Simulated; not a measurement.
# ScAu2Si2, a composed functional: a self-consistent calculation at fixed positions

Program: an electronic-structure code (development build), plane waves with its own PAW datasets. The cell is a known structure type with other elements put in, then strained and with its atoms displaced. It was generated, and needn't be a real material.

## Input

Lengths are in Å, energies in eV and positions fractional. Keys for the starting density, mixing and convergence are left out.

```yaml
crystal:
  lattice:
    - [0.006421, 4.061685, -0.007709]
    - [4.037084, 0.006421, -0.01795]
    - [2.044672, 2.043897, -5.226921]
  atoms:
    - { symbol: Sc, position: [0.979901, 0.984113, 0.017824] }
    - { symbol: Au, position: [0.754241, 0.238401, 0.508313] }
    - { symbol: Au, position: [0.276563, 0.766912, 0.470461] }
    - { symbol: Si, position: [0.355859, 0.347586, 0.259174] }
    - { symbol: Si, position: [0.605708, 0.582246, 0.784059] }
kpoints:
  mp_grid: { grid: [3, 3, 2], shift: [0, 0, 0] }
magnetization:
  spin_polarized: false
scf:
  occupations: { method: fermi_dirac, width: 0.1091 }
hamiltonian:
  pseudopotentials: { kind: paw }
  xc: { preset: r2scan0, exx: 0.216 }
basis:
  ecutwfc: 500
```

## Result

The hybrid ran on the mesh above. Its free energy and density were then corrected to a 5×5×4 mesh, by adding the change that an r2SCAN run showed between the two meshes.

- Free energy: -29740.9117 eV per cell, -5948.1823 eV per atom (its zero depends on the PAW datasets)
- Valence electrons: 57
- k-points at the start of the run: 10
- Spin: not polarised

Electrons near each atom are the smooth valence density's integral over a sphere (radii in Å: Sc 1.40, Au 1.40, Si 1.40). The spheres may overlap, only waves up to 11 Å⁻¹ are summed, and the values aren't ionic charges.

| Atom | Electrons |
|---|---|
| Sc 1 | 9.27 |
| Au 2 | 18.29 |
| Au 3 | 18.33 |
| Si 4 | 4.11 |
| Si 5 | 3.56 |

Long-wave Fourier components of the smooth valence density, as its integral over the cell times exp(-iG·r), in electrons:

| h k l | d, Å | Re | Im |
|---|---|---|---|
| 0 0 1 | 5.214 | -22.5 | -3.18 |
| 1 0 1 | 3.789 | 3.28 | 0.19 |
| 1 0 0 | 3.780 | 2.86 | 0.83 |
| 0 1 1 | 3.776 | 5.58 | -0.29 |
| 0 1 0 | 3.753 | 7.22 | 0.11 |
| 1 1 1 | 2.868 | -14.8 | 2.16 |
| 1 -1 0 | 2.859 | -14.7 | 1.78 |
| 1 0 2 | 2.646 | 9.75 | -0.53 |
| 0 1 2 | 2.646 | 3.24 | -1.11 |
| 1 0 -1 | 2.636 | 10.0 | 0.89 |
| 0 1 -1 | 2.623 | 1.78 | 1.80 |
| 0 0 2 | 2.607 | 23.7 | 1.82 |
| 1 1 2 | 2.522 | 25.0 | 0.37 |
| 1 -1 -1 | 2.510 | 24.4 | -2.10 |

This state isn't known to be the ground state.
